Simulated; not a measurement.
# CdV3Pb6Ce2, PBE: a self-consistent calculation at fixed positions

Program: an electronic-structure code (development build), plane waves with its own PAW datasets. The cell is a stack of two films. It was generated, and needn't be a real material.

## Input

Lengths are in Å, energies in eV and positions fractional. Keys for the starting density, mixing and convergence are left out.

```yaml
crystal:
  lattice:
    - [4.860301, -0.004464, -0.013405]
    - [0.004464, -4.860424, -0.026442]
    - [-0.041974, 0.082794, 15.257969]
  atoms:
    - { symbol: Cd, position: [0.792249, 0.270624, 0.262798] }
    - { symbol: V, position: [0.294983, 0.754013, 0.217311] }
    - { symbol: V, position: [0.78987, 0.670038, 0.07845] }
    - { symbol: V, position: [0.225133, 0.198235, 0.069103] }
    - { symbol: Pb, position: [0.214359, 0.664906, 0.563761] }
    - { symbol: Pb, position: [0.147072, 0.717678, 0.892221] }
    - { symbol: Pb, position: [0.192029, 0.173145, 0.406125] }
    - { symbol: Pb, position: [0.179659, 0.21325, 0.757861] }
    - { symbol: Pb, position: [0.716413, 0.641287, 0.427237] }
    - { symbol: Pb, position: [0.773255, 0.76184, 0.743345] }
    - { symbol: Ce, position: [0.714221, 0.186125, 0.566489] }
    - { symbol: Ce, position: [0.702583, 0.184236, 0.910569] }
kpoints:
  mp_grid: { grid: [4, 4, 2], shift: [0.0, 0.0, 0.0] }
magnetization:
  spin_polarized: false
scf:
  occupations: { method: fermi_dirac }
  lower_state_search: "off"
hamiltonian:
  pseudopotentials: { kind: paw }
  xc: pbe
basis:
  ecutwfc: 420
```

## Result

- Free energy: -101573.4110 eV per cell, -8464.4509 eV per atom (its zero depends on the PAW datasets)
- Energy extrapolated to zero smearing: -101572.9113 eV per cell
- Valence electrons: 167
- k-points at the start of the run: 20
- Spin: not polarised

Electrons near each atom are the smooth valence density's integral over a sphere (radii in Å: Cd 1.40, V 1.40, Pb 1.40, Ce 1.40). The spheres may overlap, only waves up to 11 Å⁻¹ are summed, and the values aren't ionic charges.

| Atom | Electrons |
|---|---|
| Cd 1 | 18.59 |
| V 2 | 11.47 |
| V 3 | 11.51 |
| V 4 | 11.52 |
| Pb 5 | 12.08 |
| Pb 6 | 12.11 |
| Pb 7 | 12.03 |
| Pb 8 | 12.09 |
| Pb 9 | 12.09 |
| Pb 10 | 12.10 |
| Ce 11 | 9.34 |
| Ce 12 | 9.32 |

Long-wave Fourier components of the smooth valence density, as its integral over the cell times exp(-iG·r), in electrons:

| h k l | d, Å | Re | Im |
|---|---|---|---|
| 0 0 1 | 15.257 | -2.30 | -5.22 |
| 0 0 2 | 7.629 | -4.92 | 5.53 |
| 0 0 3 | 5.086 | -11.0 | -2.90 |
| 1 0 0 | 4.860 | 18.2 | 3.71 |
| 0 1 0 | 4.860 | -3.46 | -2.75 |
| 0 1 -1 | 4.646 | 15.1 | -3.45 |
| 1 0 -1 | 4.638 | -2.78 | -7.93 |
| 1 0 1 | 4.624 | 11.4 | 0.89 |
| 0 1 1 | 4.616 | -7.26 | 7.94 |
| 0 1 -2 | 4.119 | -12.7 | 4.38 |
| 1 0 -2 | 4.109 | -0.29 | -10.8 |
| 1 0 2 | 4.089 | -7.23 | -3.03 |
| 0 1 2 | 4.079 | 3.37 | 9.97 |
| 0 0 4 | 3.814 | 11.7 | -7.66 |

This state isn't known to be the ground state.
